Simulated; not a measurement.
# Pt2CrGa, a composed functional: a self-consistent calculation at fixed positions

Program: an electronic-structure code (development build), plane waves with its own PAW datasets. The cell is a known structure type with other elements put in, then strained and with its atoms displaced. It was generated, and needn't be a real material.

## Input

Lengths are in Å, energies in eV and positions fractional. Keys for the starting density, mixing and convergence are left out.

```yaml
crystal:
  lattice:
    - [-0.129727, 3.104926, 3.213615]
    - [2.894488, -0.047986, 3.131875]
    - [2.827794, 2.956492, 0.018708]
  atoms:
    - { symbol: Pt, position: [0.262736, 0.238479, 0.311972], spin: 0.0 }
    - { symbol: Pt, position: [0.790445, 0.739541, 0.768755], spin: 0.0 }
    - { symbol: Cr, position: [0.966847, 0.034615, 0.93397], spin: 3.0 }
    - { symbol: Ga, position: [0.48732, 0.507019, 0.482386], spin: 0.0 }
kpoints:
  mp_grid: { grid: [3, 3, 3], shift: [0, 0, 0] }
magnetization:
  spin_polarized: true
scf:
  occupations: { method: gaussian, width: 0.1208 }
hamiltonian:
  pseudopotentials: { kind: paw }
  xc: { preset: r2scan0, exx: 0.07 }
basis:
  ecutwfc: 500
```

## Result

The hybrid ran on the mesh above. Its free energy and density were then corrected to a 5×5×5 mesh, by adding the change that an r2SCAN run showed between the two meshes.

- Free energy: -32243.5345 eV per cell, -8060.8836 eV per atom (its zero depends on the PAW datasets)
- Valence electrons: 63
- k-points at the start of the run: 14
- Spin: collinear
- Total spin moment of the cell: about 3.3 μB

Electrons near each atom are the smooth valence density's integral over a sphere (radii in Å: Pt 1.40, Cr 1.40, Ga 1.40). The spheres may overlap, only waves up to 11 Å⁻¹ are summed, and the values aren't ionic charges. The spin moments are the program's own, from other spheres that don't overlap.

| Atom | Electrons | Spin moment, μB |
|---|---|---|
| Pt 1 | 17.41 | 0.13 |
| Pt 2 | 17.39 | 0.14 |
| Cr 3 | 14.06 | 2.85 |
| Ga 4 | 12.57 | -0.01 |

Long-wave Fourier components of the smooth valence density, as its integral over the cell times exp(-iG·r), in electrons:

| h k l | d, Å | Re | Im |
|---|---|---|---|
| 1 0 0 | 3.654 | 2.53 | 1.03 |
| 0 1 0 | 3.531 | 0.35 | -1.80 |
| 1 1 1 | 3.445 | 0.79 | 2.23 |
| 0 0 1 | 3.421 | -3.54 | 3.88 |
| 1 1 0 | 3.162 | -3.58 | 2.49 |
| 1 0 1 | 3.049 | -3.43 | 16.5 |
| 0 1 1 | 2.921 | -2.75 | 6.36 |
| 2 1 1 | 2.230 | 26.5 | -1.58 |
| 1 -1 0 | 2.181 | 28.3 | 0.48 |
| 1 0 -1 | 2.166 | 28.6 | -0.47 |
| 0 1 -1 | 2.161 | 26.6 | -0.83 |
| 1 2 1 | 2.125 | 27.7 | -1.88 |
| 1 1 2 | 2.044 | 22.0 | -0.67 |
| 2 1 0 | 1.926 | -2.47 | 1.05 |

This state isn't known to be the ground state.
